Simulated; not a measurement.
# Al4Pd4, r2SCAN: a self-consistent calculation at fixed positions

Program: an electronic-structure code (development build), plane waves with its own PAW datasets. The cell is a known structure type with other elements put in, at an estimated volume. It was generated, and needn't be a real material.

## Input

Lengths are in Å, energies in eV and positions fractional. Keys for the starting density, mixing and convergence are left out.

```yaml
crystal:
  lattice:
    - [4.66841, 0.0, 0.0]
    - [0.0, 4.66841, 0.0]
    - [0.0, 0.0, 4.66841]
  atoms:
    - { symbol: Al, position: [0.84, 0.84, 0.84] }
    - { symbol: Al, position: [0.66, 0.16, 0.34] }
    - { symbol: Al, position: [0.34, 0.66, 0.16] }
    - { symbol: Al, position: [0.16, 0.34, 0.66] }
    - { symbol: Pd, position: [0.14, 0.14, 0.14] }
    - { symbol: Pd, position: [0.36, 0.86, 0.64] }
    - { symbol: Pd, position: [0.64, 0.36, 0.86] }
    - { symbol: Pd, position: [0.86, 0.64, 0.36] }
kpoints:
  mp_grid: { grid: [4, 4, 4], shift: [0.0, 0.0, 0.0] }
magnetization:
  spin_polarized: false
scf:
  occupations: { method: gaussian, width: 0.0277 }
  lower_state_search: "off"
hamiltonian:
  pseudopotentials: { kind: paw }
  xc: r2scan
basis:
  ecutwfc: 500
```

## Result

- Free energy: -30110.9087 eV per cell, -3763.8636 eV per atom (its zero depends on the PAW datasets)
- Energy extrapolated to zero smearing: -30110.9076 eV per cell
- Valence electrons: 84
- k-points at the start of the run: 11
- Spin: not polarised

Electrons near each atom are the smooth valence density's integral over a sphere (radii in Å: Al 1.40, Pd 1.40). The spheres may overlap, only waves up to 11 Å⁻¹ are summed, and the values aren't ionic charges.

| Atom | Electrons |
|---|---|
| Al 1 | 2.79 |
| Al 2 | 2.79 |
| Al 3 | 2.79 |
| Al 4 | 2.79 |
| Pd 5 | 17.86 |
| Pd 6 | 17.86 |
| Pd 7 | 17.86 |
| Pd 8 | 17.86 |

Long-wave Fourier components of the smooth valence density, as its integral over the cell times exp(-iG·r), in electrons:

| h k l | d, Å | Re | Im |
|---|---|---|---|
| 0 1 1 | 3.301 | 0.00 | -23.3 |
| 0 1 -1 | 3.301 | 0.00 | -23.3 |
| 1 0 1 | 3.301 | 0.00 | -23.3 |
| 1 0 -1 | 3.301 | 0.00 | 23.3 |
| 1 1 0 | 3.301 | 0.00 | -23.3 |
| 1 -1 0 | 3.301 | 0.00 | -23.3 |
| 1 1 1 | 2.695 | 11.2 | 18.7 |
| 1 1 -1 | 2.695 | 11.2 | -18.7 |
| 1 -1 1 | 2.695 | 11.2 | -18.7 |
| 1 -1 -1 | 2.695 | 11.2 | 18.7 |
| 0 0 2 | 2.334 | -6.86 | 0.00 |
| 0 2 0 | 2.334 | -6.86 | 0.00 |
| 2 0 0 | 2.334 | -6.86 | 0.00 |
| 0 1 2 | 2.088 | 0.00 | -19.8 |

This state isn't known to be the ground state.
